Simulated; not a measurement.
# W2Cd2O8, PBE: a self-consistent calculation at fixed positions

Program: an electronic-structure code (development build), plane waves with its own PAW datasets. The cell is strained, with displaced atoms. It was generated, and needn't be a real material.

## Input

Lengths are in Å, energies in eV and positions fractional. Keys for the starting density, mixing and convergence are left out.

```yaml
crystal:
  lattice:
    - [5.038936, 0.184704, 0.02427]
    - [0.055948, 5.25215, -0.078055]
    - [0.028332, -0.089485, 5.556094]
  atoms:
    - { symbol: W, position: [0.998467, 0.249092, 0.174259] }
    - { symbol: W, position: [0.001889, 0.755259, 0.824756] }
    - { symbol: Cd, position: [0.508488, 0.759659, 0.296383] }
    - { symbol: Cd, position: [0.497775, 0.258985, 0.700739] }
    - { symbol: O, position: [0.200078, 0.466437, 0.885063] }
    - { symbol: O, position: [0.816423, 0.036133, 0.887024] }
    - { symbol: O, position: [0.817766, 0.544113, 0.090552] }
    - { symbol: O, position: [0.187577, 0.953688, 0.085069] }
    - { symbol: O, position: [0.237039, 0.38936, 0.34848] }
    - { symbol: O, position: [0.744131, 0.108047, 0.364452] }
    - { symbol: O, position: [0.766496, 0.58727, 0.650247] }
    - { symbol: O, position: [0.247554, 0.898451, 0.641892] }
kpoints:
  mp_grid: { grid: [4, 4, 3], shift: [0.0, 0.5, 0.0] }
magnetization:
  spin_polarized: false
scf:
  occupations: { method: fermi_dirac }
  lower_state_search: "off"
hamiltonian:
  pseudopotentials: { kind: paw }
  xc: pbe
basis:
  ecutwfc: 420
```

## Result

- Free energy: -41818.2702 eV per cell, -3484.8559 eV per atom (its zero depends on the PAW datasets)
- Energy extrapolated to zero smearing: -41818.2702 eV per cell
- Valence electrons: 116
- k-points at the start of the run: 24
- Spin: not polarised

Electrons near each atom are the smooth valence density's integral over a sphere (radii in Å: W 1.40, Cd 1.40, O 0.95). The spheres may overlap, only waves up to 11 Å⁻¹ are summed, and the values aren't ionic charges.

| Atom | Electrons |
|---|---|
| W 1 | 13.91 |
| W 2 | 14.37 |
| Cd 3 | 18.63 |
| Cd 4 | 18.77 |
| O 5 | 5.87 |
| O 6 | 5.94 |
| O 7 | 5.86 |
| O 8 | 5.88 |
| O 9 | 5.80 |
| O 10 | 5.73 |
| O 11 | 5.78 |
| O 12 | 5.76 |

Long-wave Fourier components of the smooth valence density, as its integral over the cell times exp(-iG·r), in electrons:

| h k l | d, Å | Re | Im |
|---|---|---|---|
| 0 0 1 | 5.554 | 3.89 | 1.61 |
| 0 1 0 | 5.245 | 0.21 | -0.12 |
| 1 0 0 | 5.037 | -3.62 | 0.35 |
| 0 1 -1 | 3.874 | -6.91 | 3.07 |
| 0 1 1 | 3.755 | 6.66 | -0.07 |
| 1 0 1 | 3.751 | 23.5 | 0.00 |
| 1 1 0 | 3.722 | -0.63 | 0.33 |
| 1 0 -1 | 3.711 | 21.4 | -1.25 |
| 1 -1 0 | 3.549 | 0.12 | -0.73 |
| 1 1 -1 | 3.113 | 37.6 | -3.52 |
| 1 1 1 | 3.072 | -35.7 | 2.70 |
| 1 -1 1 | 3.031 | 40.7 | 0.89 |
| 1 -1 -1 | 2.952 | -38.1 | -1.46 |
| 0 0 2 | 2.777 | -28.0 | 0.41 |

This state isn't known to be the ground state.
